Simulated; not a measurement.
# PrO6H6, a composed functional: a self-consistent calculation at fixed positions

Program: an electronic-structure code (development build), plane waves with its own PAW datasets. The system is an isolated atom, molecule or cluster in a periodic box.

## Input

Lengths are in Å, energies in eV and positions fractional. Keys for the starting density, mixing and convergence are left out.

```yaml
crystal:
  lattice:
    - [13.792734, 0.0, 0.0]
    - [0.0, 13.792734, 0.0]
    - [0.0, 0.0, 13.792734]
  atoms:
    - { symbol: Pr, position: [0.5, 0.5, 0.5] }
    - { symbol: O, position: [0.681060977, 0.5, 0.5] }
    - { symbol: H, position: [0.710786773, 0.5, 0.563801709] }
    - { symbol: O, position: [0.5, 0.681060977, 0.5] }
    - { symbol: H, position: [0.5, 0.710786773, 0.563801709] }
    - { symbol: O, position: [0.318939023, 0.5, 0.5] }
    - { symbol: H, position: [0.289213227, 0.5, 0.563801709] }
    - { symbol: O, position: [0.5, 0.318939023, 0.5] }
    - { symbol: H, position: [0.5, 0.289213227, 0.563801709] }
    - { symbol: O, position: [0.5, 0.5, 0.681060977] }
    - { symbol: H, position: [0.5, 0.563801709, 0.710786773] }
    - { symbol: O, position: [0.5, 0.5, 0.318939023] }
    - { symbol: H, position: [0.5, 0.563801709, 0.289213227] }
kpoints:
  mp_grid: { grid: [1, 1, 1], shift: [0.0, 0.0, 0.0] }
magnetization:
  spin_polarized: false
scf:
  occupations: { method: gaussian, width: 0.0127 }
  lower_state_search: standard
hamiltonian:
  pseudopotentials: { kind: paw }
  xc: { exchange: r2scan, correlation: pbe }
basis:
  ecutwfc: 500
```

## Result

- Free energy: -10449.0206 eV per cell, -803.7708 eV per atom (its zero depends on the PAW datasets)
- Energy extrapolated to zero smearing: -10449.0160 eV per cell
- Valence electrons: 55
- k-points at the start of the run: 1
- Spin: not polarised

Electrons near each atom are the smooth valence density's integral over a sphere (radii in Å: Pr 1.40, O 0.95, H 0.66). The spheres may overlap, only waves up to 11 Å⁻¹ are summed, and the values aren't ionic charges.

| Atom | Electrons |
|---|---|
| Pr 1 | 10.03 |
| O 2 | 5.68 |
| H 3 | 1.05 |
| O 4 | 5.69 |
| H 5 | 1.05 |
| O 6 | 5.68 |
| H 7 | 1.05 |
| O 8 | 5.68 |
| H 9 | 1.04 |
| O 10 | 5.71 |
| H 11 | 1.05 |
| O 12 | 5.69 |
| H 13 | 1.04 |

Long-wave Fourier components of the smooth valence density, as its integral over the cell times exp(-iG·r), in electrons:

| h k l | d, Å | Re | Im |
|---|---|---|---|
| 0 0 1 | 13.793 | -45.1 | 1.14 |
| 0 1 0 | 13.793 | -45.2 | 0.57 |
| 1 0 0 | 13.793 | -45.3 | 0.00 |
| 0 1 1 | 9.753 | 35.7 | -0.95 |
| 0 1 -1 | 9.753 | 35.8 | 0.55 |
| 1 0 1 | 9.753 | 35.8 | -0.75 |
| 1 0 -1 | 9.753 | 35.8 | 0.75 |
| 1 1 0 | 9.753 | 35.8 | -0.56 |
| 1 -1 0 | 9.753 | 35.8 | 0.56 |
| 1 1 1 | 7.963 | -26.8 | 0.57 |
| 1 1 -1 | 7.963 | -26.9 | -0.19 |
| 1 -1 1 | 7.963 | -26.9 | 0.19 |
| 1 -1 -1 | 7.963 | -26.8 | -0.57 |
| 0 0 2 | 6.896 | 27.0 | -1.93 |

This state isn't known to be the ground state.
